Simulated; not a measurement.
# H2Zn2, r2SCAN: a self-consistent calculation at fixed positions

Program: an electronic-structure code (development build), plane waves with its own PAW datasets. The cell is a known structure type with other elements put in, then strained and with its atoms displaced. It was generated, and needn't be a real material.

## Input

Lengths are in Å, energies in eV and positions fractional. Keys for the starting density, mixing and convergence are left out.

```yaml
crystal:
  lattice:
    - [1.768963, 3.068761, -0.041621]
    - [-1.78481, 3.07791, -0.097864]
    - [0.09067, -0.129826, 5.668652]
  atoms:
    - { symbol: H, position: [0.393213, 0.287187, 0.336327] }
    - { symbol: H, position: [0.659891, 0.693766, 0.864677] }
    - { symbol: Zn, position: [0.259251, 0.388606, 0.918983] }
    - { symbol: Zn, position: [0.654807, 0.758087, 0.469846] }
kpoints:
  mp_grid: { grid: [6, 6, 3], shift: [0.0, 0.5, 0.5] }
magnetization:
  spin_polarized: false
scf:
  occupations: { method: fermi_dirac }
  lower_state_search: "off"
hamiltonian:
  pseudopotentials: { kind: paw }
  xc: r2scan
basis:
  ecutwfc: 500
```

## Result

- Free energy: -6680.3048 eV per cell, -1670.0762 eV per atom (its zero depends on the PAW datasets)
- Energy extrapolated to zero smearing: -6680.2840 eV per cell
- Valence electrons: 26
- k-points at the start of the run: 54
- Spin: not polarised

Electrons near each atom are the smooth valence density's integral over a sphere (radii in Å: H 0.66, Zn 1.40). The spheres may overlap, only waves up to 11 Å⁻¹ are summed, and the values aren't ionic charges.

| Atom | Electrons |
|---|---|
| H 1 | 0.57 |
| H 2 | 0.57 |
| Zn 3 | 10.94 |
| Zn 4 | 10.91 |

Long-wave Fourier components of the smooth valence density, as its integral over the cell times exp(-iG·r), in electrons:

| h k l | d, Å | Re | Im |
|---|---|---|---|
| 0 0 1 | 5.662 | -1.01 | 3.07 |
| 0 1 0 | 3.080 | -6.46 | 2.98 |
| 1 1 0 | 3.071 | -13.1 | 2.49 |
| 1 0 0 | 3.070 | -6.23 | -1.31 |
| 0 0 2 | 2.831 | 11.4 | 11.1 |
| 0 1 -1 | 2.765 | -8.92 | -8.53 |
| 1 1 -1 | 2.752 | 5.48 | 10.2 |
| 1 0 1 | 2.704 | 8.40 | -12.0 |
| 1 0 -1 | 2.693 | -0.33 | -13.6 |
| 0 1 1 | 2.651 | -2.73 | -14.5 |
| 1 1 1 | 2.649 | -0.61 | 7.77 |
| 0 1 -2 | 2.139 | -3.54 | 8.64 |
| 1 1 -2 | 2.130 | -4.05 | 5.50 |
| 1 0 2 | 2.086 | -0.03 | -0.55 |

This state isn't known to be the ground state.
